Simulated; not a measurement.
# LiO2V, PBE: a self-consistent calculation at fixed positions

Program: an electronic-structure code (development build), plane waves with its own PAW datasets. The cell is a crystal's, with a point defect. It was generated, and needn't be a real material.

## Input

Lengths are in Å, energies in eV and positions fractional. Keys for the starting density, mixing and convergence are left out.

```yaml
crystal:
  lattice:
    - [2.783934, 0.002045, -0.000319]
    - [-1.390196, 2.409286, 0.000226]
    - [-1.39193, 0.802547, 4.834606]
  atoms:
    - { symbol: Li, position: [0.532725, 0.487701, 0.498349] }
    - { symbol: O, position: [0.16274, 0.684978, 0.699817] }
    - { symbol: O, position: [0.795363, 0.241112, 0.312879] }
    - { symbol: V, position: [0.018677, 0.000522, 0.997306] }
kpoints:
  mp_grid: { grid: [7, 7, 4], shift: [0.0, 0.5, 0.5] }
magnetization:
  spin_polarized: false
scf:
  occupations: { method: fermi_dirac }
  lower_state_search: "off"
hamiltonian:
  pseudopotentials: { kind: paw }
  xc: pbe
basis:
  ecutwfc: 420
```

## Result

- Free energy: -4253.8049 eV per cell, -1063.4512 eV per atom (its zero depends on the PAW datasets)
- Energy extrapolated to zero smearing: -4253.7721 eV per cell
- Valence electrons: 28
- k-points at the start of the run: 98
- Spin: not polarised

Electrons near each atom are the smooth valence density's integral over a sphere (radii in Å: Li 1.40, O 0.95, V 1.40). The spheres may overlap, only waves up to 11 Å⁻¹ are summed, and the values aren't ionic charges.

| Atom | Electrons |
|---|---|
| Li 1 | 5.69 |
| O 2 | 5.68 |
| O 3 | 5.65 |
| V 4 | 12.38 |

Long-wave Fourier components of the smooth valence density, as its integral over the cell times exp(-iG·r), in electrons:

| h k l | d, Å | Re | Im |
|---|---|---|---|
| 0 0 1 | 4.834 | 4.40 | 0.29 |
| 0 0 2 | 2.417 | 2.96 | 0.74 |
| 1 0 0 | 2.380 | 8.09 | -0.06 |
| 0 1 0 | 2.378 | 3.85 | -0.45 |
| 1 -1 -1 | 2.377 | 5.98 | -0.44 |
| 1 0 -1 | 2.289 | 1.13 | -2.47 |
| 0 1 1 | 2.287 | 2.20 | -0.96 |
| 1 -1 0 | 2.286 | 1.24 | -0.53 |
| 1 0 1 | 2.008 | 11.5 | -0.46 |
| 0 1 -1 | 2.007 | 12.9 | 1.58 |
| 1 -1 -2 | 2.007 | 12.5 | -1.41 |
| 1 0 -2 | 1.855 | 5.22 | -0.12 |
| 0 1 2 | 1.854 | 7.92 | 0.65 |
| 1 -1 1 | 1.853 | 6.76 | -0.54 |

This state isn't known to be the ground state.
